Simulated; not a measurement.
# Li3LaBi2, PBE: a self-consistent calculation at fixed positions

Program: an electronic-structure code (development build), plane waves with its own PAW datasets. The cell is strained, with displaced atoms. It was generated, and needn't be a real material.

## Input

Lengths are in Å, energies in eV and positions fractional. Keys for the starting density, mixing and convergence are left out.

```yaml
crystal:
  lattice:
    - [4.527756, -0.100106, 0.056641]
    - [-2.350572, 3.957127, -0.01328]
    - [0.090884, 0.027867, 7.259801]
  atoms:
    - { symbol: Li, position: [0.314818, 0.688287, 0.69407] }
    - { symbol: Li, position: [0.618217, 0.293133, 0.371677] }
    - { symbol: Li, position: [0.017717, 0.997079, 0.481454] }
    - { symbol: La, position: [0.014291, 0.023541, 0.976904] }
    - { symbol: Bi, position: [0.330396, 0.687515, 0.256405] }
    - { symbol: Bi, position: [0.670738, 0.339188, 0.736615] }
kpoints:
  mp_grid: { grid: [5, 5, 3], shift: [0.5, 0.0, 0.0] }
magnetization:
  spin_polarized: false
scf:
  occupations: { method: fermi_dirac }
  lower_state_search: "off"
hamiltonian:
  pseudopotentials: { kind: paw }
  xc: pbe
basis:
  ecutwfc: 420
```

## Result

- Free energy: -31660.7842 eV per cell, -5276.7974 eV per atom (its zero depends on the PAW datasets)
- Energy extrapolated to zero smearing: -31660.7743 eV per cell
- Valence electrons: 50
- k-points at the start of the run: 38
- Spin: not polarised

Electrons near each atom are the smooth valence density's integral over a sphere (radii in Å: Li 1.40, La 1.40, Bi 1.40). The spheres may overlap, only waves up to 11 Å⁻¹ are summed, and the values aren't ionic charges.

| Atom | Electrons |
|---|---|
| Li 1 | 3.03 |
| Li 2 | 2.97 |
| Li 3 | 2.63 |
| La 4 | 8.27 |
| Bi 5 | 13.06 |
| Bi 6 | 13.18 |

Long-wave Fourier components of the smooth valence density, as its integral over the cell times exp(-iG·r), in electrons:

| h k l | d, Å | Re | Im |
|---|---|---|---|
| 0 0 1 | 7.258 | 1.84 | 1.50 |
| 1 -1 0 | 3.992 | -5.95 | -1.25 |
| 0 1 0 | 3.904 | -2.80 | -0.12 |
| 1 0 0 | 3.841 | -4.29 | -1.24 |
| 0 0 2 | 3.629 | -13.6 | 1.91 |
| 1 -1 1 | 3.524 | 17.4 | 2.77 |
| 1 -1 -1 | 3.471 | -7.75 | 0.63 |
| 0 1 1 | 3.450 | 17.1 | -0.97 |
| 1 0 1 | 3.431 | -8.42 | -0.01 |
| 0 1 -1 | 3.426 | -9.01 | 1.45 |
| 1 0 -1 | 3.359 | 17.4 | -1.68 |
| 1 -1 2 | 2.709 | 14.5 | 1.25 |
| 1 0 2 | 2.672 | 11.2 | 1.49 |
| 0 1 2 | 2.669 | 12.8 | -0.43 |

This state isn't known to be the ground state.
